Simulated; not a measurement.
# Se2Cu3Cl2O5, a composed functional: a self-consistent calculation at fixed positions

Program: an electronic-structure code (development build), plane waves with its own PAW datasets. The cell is a crystal's, with a point defect. It was generated, and needn't be a real material.

## Input

Lengths are in Å, energies in eV and positions fractional. Keys for the starting density, mixing and convergence are left out.

```yaml
crystal:
  lattice:
    - [4.463197, 3.210683, -0.024302]
    - [4.330247, -3.019627, 0.118791]
    - [2.506302, 0.219831, -7.197166]
  atoms:
    - { symbol: Se, position: [0.842141, 0.851006, 0.735261] }
    - { symbol: Se, position: [0.156849, 0.14589, 0.26016] }
    - { symbol: Cu, position: [0.014644, 0.004088, 0.991736] }
    - { symbol: Cu, position: [0.421943, 0.440747, 0.82612] }
    - { symbol: Cu, position: [0.577034, 0.570665, 0.174957] }
    - { symbol: Cl, position: [0.285088, 0.288768, 0.641839] }
    - { symbol: Cl, position: [0.697988, 0.738162, 0.368301] }
    - { symbol: O, position: [0.715657, 0.096882, 0.854439] }
    - { symbol: O, position: [0.272044, 0.880429, 0.149936] }
    - { symbol: O, position: [0.106638, 0.741663, 0.85784] }
    - { symbol: O, position: [0.343926, 0.334251, 0.137246] }
    - { symbol: O, position: [0.635122, 0.629241, 0.870487] }
kpoints:
  mp_grid: { grid: [4, 4, 3], shift: [0.5, 0.0, 0.0] }
magnetization:
  spin_polarized: false
scf:
  occupations: { method: fermi_dirac }
  lower_state_search: "off"
hamiltonian:
  pseudopotentials: { kind: paw }
  xc: { exchange: slater, correlation: pbe }
basis:
  ecutwfc: 420
```

## Result

- Free energy: -35042.8023 eV per cell, -2920.2335 eV per atom (its zero depends on the PAW datasets)
- Energy extrapolated to zero smearing: -35042.7321 eV per cell
- Valence electrons: 133
- k-points at the start of the run: 24
- Spin: not polarised

Electrons near each atom are the smooth valence density's integral over a sphere (radii in Å: Se 1.40, Cu 1.40, Cl 1.28, O 0.95). The spheres may overlap, only waves up to 11 Å⁻¹ are summed, and the values aren't ionic charges.

| Atom | Electrons |
|---|---|
| Se 1 | 16.43 |
| Se 2 | 16.50 |
| Cu 3 | 18.99 |
| Cu 4 | 19.05 |
| Cu 5 | 18.53 |
| Cl 6 | 6.15 |
| Cl 7 | 6.12 |
| O 8 | 5.82 |
| O 9 | 5.77 |
| O 10 | 5.71 |
| O 11 | 5.74 |
| O 12 | 5.58 |

Long-wave Fourier components of the smooth valence density, as its integral over the cell times exp(-iG·r), in electrons:

| h k l | d, Å | Re | Im |
|---|---|---|---|
| 0 0 1 | 7.218 | 41.9 | 5.24 |
| 1 0 0 | 5.048 | -5.61 | -5.61 |
| 0 1 0 | 4.925 | 1.73 | 6.25 |
| 1 0 1 | 4.672 | -11.0 | -0.40 |
| 0 1 1 | 4.388 | -3.14 | 1.70 |
| 1 1 1 | 4.238 | -17.5 | 4.01 |
| 1 1 0 | 4.167 | 24.1 | 1.72 |
| 0 1 -1 | 3.809 | 8.79 | 3.35 |
| 1 0 -1 | 3.751 | 12.2 | -7.42 |
| 0 0 2 | 3.609 | -31.9 | 5.97 |
| 1 0 2 | 3.319 | 12.5 | 3.86 |
| 1 1 2 | 3.294 | -4.08 | 3.38 |
| 1 1 -1 | 3.196 | 77.1 | -3.69 |
| 0 1 2 | 3.146 | 15.4 | -0.65 |

This state isn't known to be the ground state.
